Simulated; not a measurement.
# Lu2Si4Ru3Rh, RPBE: a self-consistent calculation at fixed positions

Program: an electronic-structure code (development build), plane waves with its own PAW datasets. The cell is a crystal's, with a point defect. It was generated, and needn't be a real material.

## Input

Lengths are in Å, energies in eV and positions fractional. Keys for the starting density, mixing and convergence are left out.

```yaml
crystal:
  lattice:
    - [-2.173395, 2.249077, 4.811013]
    - [4.163837, -0.059714, -0.054124]
    - [2.053968, 6.463468, -4.73884]
  atoms:
    - { symbol: Lu, position: [0.00716, 0.993478, 0.02074] }
    - { symbol: Lu, position: [0.50943, 0.999239, 0.486814] }
    - { symbol: Si, position: [0.051841, 0.371969, 0.323827] }
    - { symbol: Si, position: [0.575416, 0.375168, 0.802145] }
    - { symbol: Si, position: [0.460084, 0.637381, 0.181128] }
    - { symbol: Si, position: [0.882473, 0.612458, 0.647281] }
    - { symbol: Ru, position: [0.086635, 0.246351, 0.623585] }
    - { symbol: Ru, position: [0.609293, 0.208011, 0.103797] }
    - { symbol: Rh, position: [0.404046, 0.771338, 0.872412] }
    - { symbol: Ru, position: [0.863426, 0.686373, 0.379256] }
kpoints:
  mp_grid: { grid: [4, 5, 3], shift: [0.5, 0.0, 0.0] }
magnetization:
  spin_polarized: false
scf:
  occupations: { method: gaussian, width: 0.118 }
  lower_state_search: "off"
hamiltonian:
  pseudopotentials: { kind: paw }
  xc: rpbe
basis:
  ecutwfc: 420
```

## Result

- Free energy: -56119.7376 eV per cell, -5611.9738 eV per atom (its zero depends on the PAW datasets)
- Energy extrapolated to zero smearing: -56119.7240 eV per cell
- Valence electrons: 131
- k-points at the start of the run: 30
- Spin: not polarised

Electrons near each atom are the smooth valence density's integral over a sphere (radii in Å: Lu 1.40, Si 1.40, Ru 1.40, Rh 1.40). The spheres may overlap, only waves up to 11 Å⁻¹ are summed, and the values aren't ionic charges.

| Atom | Electrons |
|---|---|
| Lu 1 | 22.71 |
| Lu 2 | 22.80 |
| Si 3 | 3.88 |
| Si 4 | 3.88 |
| Si 5 | 3.97 |
| Si 6 | 4.24 |
| Ru 7 | 15.32 |
| Ru 8 | 15.46 |
| Rh 9 | 16.41 |
| Ru 10 | 15.68 |

Long-wave Fourier components of the smooth valence density, as its integral over the cell times exp(-iG·r), in electrons:

| h k l | d, Å | Re | Im |
|---|---|---|---|
| 0 0 1 | 7.872 | 0.29 | -2.56 |
| 1 0 0 | 5.173 | -2.51 | 5.36 |
| 1 0 -1 | 4.764 | -10.9 | -2.28 |
| 1 0 1 | 3.985 | 25.7 | -5.41 |
| 0 0 2 | 3.936 | 37.3 | -1.01 |
| 1 -1 -1 | 3.850 | 36.8 | -0.52 |
| 0 1 0 | 3.778 | 33.9 | 1.27 |
| 1 -1 0 | 3.745 | -6.30 | 1.29 |
| 0 1 1 | 3.636 | 7.01 | -0.49 |
| 1 0 -2 | 3.471 | -0.71 | 13.8 |
| 1 -1 -2 | 3.229 | -5.01 | 5.88 |
| 0 1 -1 | 3.216 | 6.30 | 2.55 |
| 1 -1 1 | 3.051 | -0.96 | -0.98 |
| 0 1 2 | 2.968 | -0.08 | -7.75 |

This state isn't known to be the ground state.
